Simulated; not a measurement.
# InB2Yb2, PBE: a self-consistent calculation at fixed positions

Program: an electronic-structure code (development build), plane waves with its own PAW datasets. The cell is a known structure type with other elements put in, then strained and with its atoms displaced. It was generated, and needn't be a real material.

## Input

Lengths are in Å, energies in eV and positions fractional. Keys for the starting density, mixing and convergence are left out.

```yaml
crystal:
  lattice:
    - [3.47326, -0.002265, -0.004751]
    - [1.740926, -6.579305, 0.020079]
    - [0.004702, 0.011714, -3.431817]
  atoms:
    - { symbol: In, position: [0.019602, 0.995991, 0.978059] }
    - { symbol: B, position: [0.222569, 0.596667, 0.967929] }
    - { symbol: B, position: [0.849824, 0.37577, 0.0004] }
    - { symbol: Yb, position: [0.320318, 0.271301, 0.489728] }
    - { symbol: Yb, position: [0.635069, 0.732963, 0.470233] }
kpoints:
  mp_grid: { grid: [5, 3, 5], shift: [0.0, 0.5, 0.0] }
magnetization:
  spin_polarized: false
scf:
  occupations: { method: fermi_dirac }
  lower_state_search: "off"
hamiltonian:
  pseudopotentials: { kind: paw }
  xc: pbe
basis:
  ecutwfc: 420
```

## Result

- Free energy: -33498.5061 eV per cell, -6699.7012 eV per atom (its zero depends on the PAW datasets)
- Energy extrapolated to zero smearing: -33498.3843 eV per cell
- Valence electrons: 67
- k-points at the start of the run: 38
- Spin: not polarised

Electrons near each atom are the smooth valence density's integral over a sphere (radii in Å: In 1.40, B 1.15, Yb 1.40). The spheres may overlap, only waves up to 11 Å⁻¹ are summed, and the values aren't ionic charges.

| Atom | Electrons |
|---|---|
| In 1 | 11.75 |
| B 2 | 2.58 |
| B 3 | 2.68 |
| Yb 4 | 22.36 |
| Yb 5 | 22.27 |

Long-wave Fourier components of the smooth valence density, as its integral over the cell times exp(-iG·r), in electrons:

| h k l | d, Å | Re | Im |
|---|---|---|---|
| 0 1 0 | 6.578 | 2.16 | 0.00 |
| 0 0 1 | 3.432 | -23.4 | -2.96 |
| 1 1 0 | 3.359 | -17.3 | -4.37 |
| 1 0 0 | 3.357 | -9.51 | -4.05 |
| 0 2 0 | 3.289 | -24.9 | 1.44 |
| 0 1 -1 | 3.051 | 7.64 | -1.15 |
| 0 1 1 | 3.034 | 11.2 | 1.46 |
| 1 2 0 | 2.724 | 27.3 | 2.21 |
| 1 -1 0 | 2.721 | 32.1 | 3.90 |
| 1 0 1 | 2.405 | 23.1 | 4.36 |
| 1 1 1 | 2.402 | 25.9 | 5.26 |
| 1 1 -1 | 2.400 | 28.9 | -1.56 |
| 1 0 -1 | 2.394 | 20.2 | -1.54 |
| 0 2 -1 | 2.383 | 33.1 | -4.66 |

This state isn't known to be the ground state.
